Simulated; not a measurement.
# Os2Si2Sm, PBE: a self-consistent calculation at fixed positions

Program: an electronic-structure code (development build), plane waves with its own PAW datasets. The cell is strained, with displaced atoms. It was generated, and needn't be a real material.

## Input

Lengths are in Å, energies in eV and positions fractional. Keys for the starting density, mixing and convergence are left out.

```yaml
crystal:
  lattice:
    - [0.023573, 4.176086, -0.108179]
    - [4.09326, 0.023573, -0.062969]
    - [2.132876, 2.227748, -5.053847]
  atoms:
    - { symbol: Os, position: [0.742776, 0.270591, 0.47784] }
    - { symbol: Os, position: [0.255043, 0.792651, 0.487492] }
    - { symbol: Si, position: [0.341048, 0.375534, 0.243165] }
    - { symbol: Si, position: [0.605118, 0.630065, 0.739757] }
    - { symbol: Sm, position: [0.991188, 0.03164, 0.959557] }
kpoints:
  mp_grid: { grid: [5, 5, 4], shift: [0.5, 0.5, 0.0] }
magnetization:
  spin_polarized: false
scf:
  occupations: { method: fermi_dirac }
  lower_state_search: "off"
hamiltonian:
  pseudopotentials: { kind: paw }
  xc: pbe
basis:
  ecutwfc: 420
```

## Result

- Free energy: -32283.6976 eV per cell, -6456.7395 eV per atom (its zero depends on the PAW datasets)
- Energy extrapolated to zero smearing: -32283.3308 eV per cell
- Valence electrons: 56
- k-points at the start of the run: 51
- Spin: not polarised

Electrons near each atom are the smooth valence density's integral over a sphere (radii in Å: Os 1.40, Si 1.40, Sm 1.40). The spheres may overlap, only waves up to 11 Å⁻¹ are summed, and the values aren't ionic charges.

| Atom | Electrons |
|---|---|
| Os 1 | 15.13 |
| Os 2 | 15.15 |
| Si 3 | 4.23 |
| Si 4 | 4.01 |
| Sm 5 | 13.73 |

Long-wave Fourier components of the smooth valence density, as the integral over the cell of the density times exp(-iG·r), in electrons:

| h k l | d, Å | Re | Im |
|---|---|---|---|
| 0 0 1 | 4.962 | -13.7 | 0.30 |
| 1 0 1 | 3.918 | 9.10 | 2.86 |
| 0 1 1 | 3.823 | 5.74 | 0.69 |
| 1 0 0 | 3.777 | 7.27 | 0.16 |
| 0 1 0 | 3.744 | 9.29 | -2.34 |
| 1 1 1 | 2.936 | -7.17 | 2.90 |
| 1 -1 0 | 2.906 | -7.19 | -1.13 |
| 1 0 2 | 2.659 | 5.89 | 4.00 |
| 0 1 2 | 2.611 | 10.1 | 2.39 |
| 1 1 2 | 2.593 | 22.0 | 2.97 |
| 0 1 -1 | 2.535 | 6.74 | -2.99 |
| 1 0 -1 | 2.529 | 8.01 | -1.30 |
| 1 -1 1 | 2.524 | 20.2 | 8.01 |
| 1 -1 -1 | 2.492 | 21.4 | 1.41 |

This state isn't known to be the ground state. Spin polarisation was switched off, and a magnetic state may lie much lower.
